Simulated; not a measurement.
# NaRhK2F6, r2SCAN: a self-consistent calculation at fixed positions

Program: an electronic-structure code (development build), plane waves with its own PAW datasets. The cell is a known structure type with other elements put in, at an estimated volume. It was generated, and needn't be a real material.

## Input

Lengths are in Å, energies in eV and positions fractional. Keys for the starting density, mixing and convergence are left out.

```yaml
crystal:
  lattice:
    - [0.0, 4.176652, 4.176652]
    - [4.176652, 0.0, 4.176652]
    - [4.176652, 4.176652, 0.0]
  atoms:
    - { symbol: Na, position: [0.5, 0.5, 0.5] }
    - { symbol: Rh, position: [0.0, 0.0, 0.0] }
    - { symbol: K, position: [0.25, 0.25, 0.25] }
    - { symbol: K, position: [0.75, 0.75, 0.75] }
    - { symbol: F, position: [0.766, 0.234, 0.234] }
    - { symbol: F, position: [0.234, 0.766, 0.234] }
    - { symbol: F, position: [0.234, 0.766, 0.766] }
    - { symbol: F, position: [0.766, 0.234, 0.766] }
    - { symbol: F, position: [0.234, 0.234, 0.766] }
    - { symbol: F, position: [0.766, 0.766, 0.234] }
kpoints:
  mp_grid: { grid: [4, 4, 4], shift: [0.0, 0.0, 0.0] }
magnetization:
  spin_polarized: false
scf:
  occupations: { method: tetrahedron }
  lower_state_search: "off"
hamiltonian:
  pseudopotentials: { kind: paw }
  xc: r2scan
basis:
  ecutwfc: 500
```

## Result

- Free energy: -15856.4203 eV per cell, -1585.6420 eV per atom (its zero depends on the PAW datasets)
- Valence electrons: 86
- k-points at the start of the run: 8
- Spin: not polarised

Electrons near each atom are the smooth valence density's integral over a sphere (radii in Å: Na 1.40, Rh 1.40, K 1.40, F 0.96). The spheres may overlap, only waves up to 11 Å⁻¹ are summed, and the values aren't ionic charges.

| Atom | Electrons |
|---|---|
| Na 1 | 8.53 |
| Rh 2 | 16.86 |
| K 3 | 7.81 |
| K 4 | 7.81 |
| F 5 | 6.75 |
| F 6 | 6.75 |
| F 7 | 6.75 |
| F 8 | 6.75 |
| F 9 | 6.75 |
| F 10 | 6.75 |

Long-wave Fourier components of the smooth valence density, as its integral over the cell times exp(-iG·r), in electrons:

| h k l | d, Å | Re | Im |
|---|---|---|---|
| 0 0 1 | 4.823 | 9.88 | 0.00 |
| 0 1 0 | 4.823 | 9.88 | 0.00 |
| 1 0 0 | 4.823 | 9.88 | 0.00 |
| 1 1 1 | 4.823 | 9.88 | 0.00 |
| 0 1 1 | 4.177 | 20.4 | 0.00 |
| 1 0 1 | 4.177 | 20.4 | 0.00 |
| 1 1 0 | 4.177 | 20.4 | 0.00 |
| 0 1 -1 | 2.953 | 16.4 | 0.00 |
| 1 0 -1 | 2.953 | 16.4 | 0.00 |
| 1 1 2 | 2.953 | 16.4 | 0.00 |
| 1 2 1 | 2.953 | 16.4 | 0.00 |
| 1 -1 0 | 2.953 | 16.4 | 0.00 |
| 2 1 1 | 2.953 | 16.4 | 0.00 |
| 0 1 2 | 2.519 | 1.87 | 0.00 |

This state isn't known to be the ground state.
